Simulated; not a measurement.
# Cu2Ga2S4, r2SCAN: a self-consistent calculation at fixed positions

Program: an electronic-structure code (development build), plane waves with its own PAW datasets. The cell is strained, with displaced atoms. It was generated, and needn't be a real material.

## Input

Lengths are in Å, energies in eV and positions fractional. Keys for the starting density, mixing and convergence are left out.

```yaml
crystal:
  lattice:
    - [0.013785, 5.299798, 0.049654]
    - [5.510682, 0.013785, 0.15975]
    - [2.605797, 2.608167, -5.067663]
  atoms:
    - { symbol: Cu, position: [0.026268, 0.958539, 0.033981] }
    - { symbol: Cu, position: [0.763383, 0.216766, 0.486588] }
    - { symbol: Ga, position: [0.50083, 0.538612, 0.968968] }
    - { symbol: Ga, position: [0.260931, 0.736513, 0.51435] }
    - { symbol: S, position: [0.380272, 0.417313, 0.744644] }
    - { symbol: S, position: [0.618669, 0.127375, 0.260843] }
    - { symbol: S, position: [0.837215, 0.804523, 0.78138] }
    - { symbol: S, position: [0.109061, 0.609712, 0.304795] }
kpoints:
  mp_grid: { grid: [4, 4, 4], shift: [0.5, 0.5, 0.5] }
magnetization:
  spin_polarized: true
scf:
  occupations: { method: gaussian, width: 0.1019 }
hamiltonian:
  pseudopotentials: { kind: paw }
  xc: r2scan
basis:
  ecutwfc: 500
```

## Result

- Free energy: -24469.1383 eV per cell, -3058.6423 eV per atom (its zero depends on the PAW datasets)
- Energy extrapolated to zero smearing: -24469.1383 eV per cell
- Valence electrons: 88
- k-points at the start of the run: 32
- Spin: collinear, with every site's spin moment under 0.01 μB

Electrons near each atom are the smooth valence density's integral over a sphere (radii in Å: Cu 1.40, Ga 1.40, S 1.32). The spheres may overlap, only waves up to 11 Å⁻¹ are summed, and the values aren't ionic charges.

| Atom | Electrons |
|---|---|
| Cu 1 | 18.47 |
| Cu 2 | 18.72 |
| Ga 3 | 12.82 |
| Ga 4 | 12.66 |
| S 5 | 5.71 |
| S 6 | 5.54 |
| S 7 | 5.78 |
| S 8 | 5.61 |

Long-wave Fourier components of the smooth valence density, as the integral over the cell of the density times exp(-iG·r), in electrons:

| h k l | d, Å | Re | Im |
|---|---|---|---|
| 0 0 1 | 5.165 | -1.60 | -1.80 |
| 0 1 0 | 4.981 | 5.67 | 2.97 |
| 1 0 0 | 4.751 | 5.71 | 4.28 |
| 0 1 1 | 4.742 | 0.03 | 4.52 |
| 1 0 1 | 4.680 | 6.08 | -13.8 |
| 1 1 1 | 3.825 | 0.75 | -6.46 |
| 1 -1 0 | 3.809 | -1.04 | 1.82 |
| 1 1 0 | 3.157 | 46.2 | 11.9 |
| 1 -1 1 | 3.107 | 44.9 | 0.46 |
| 1 -1 -1 | 3.026 | 47.8 | -19.2 |
| 0 1 -1 | 3.000 | 6.88 | 17.7 |
| 1 1 2 | 2.997 | 44.1 | -10.8 |
| 1 0 -1 | 2.912 | 3.19 | -1.39 |
| 1 0 2 | 2.863 | 1.06 | -4.71 |

This state isn't known to be the ground state.
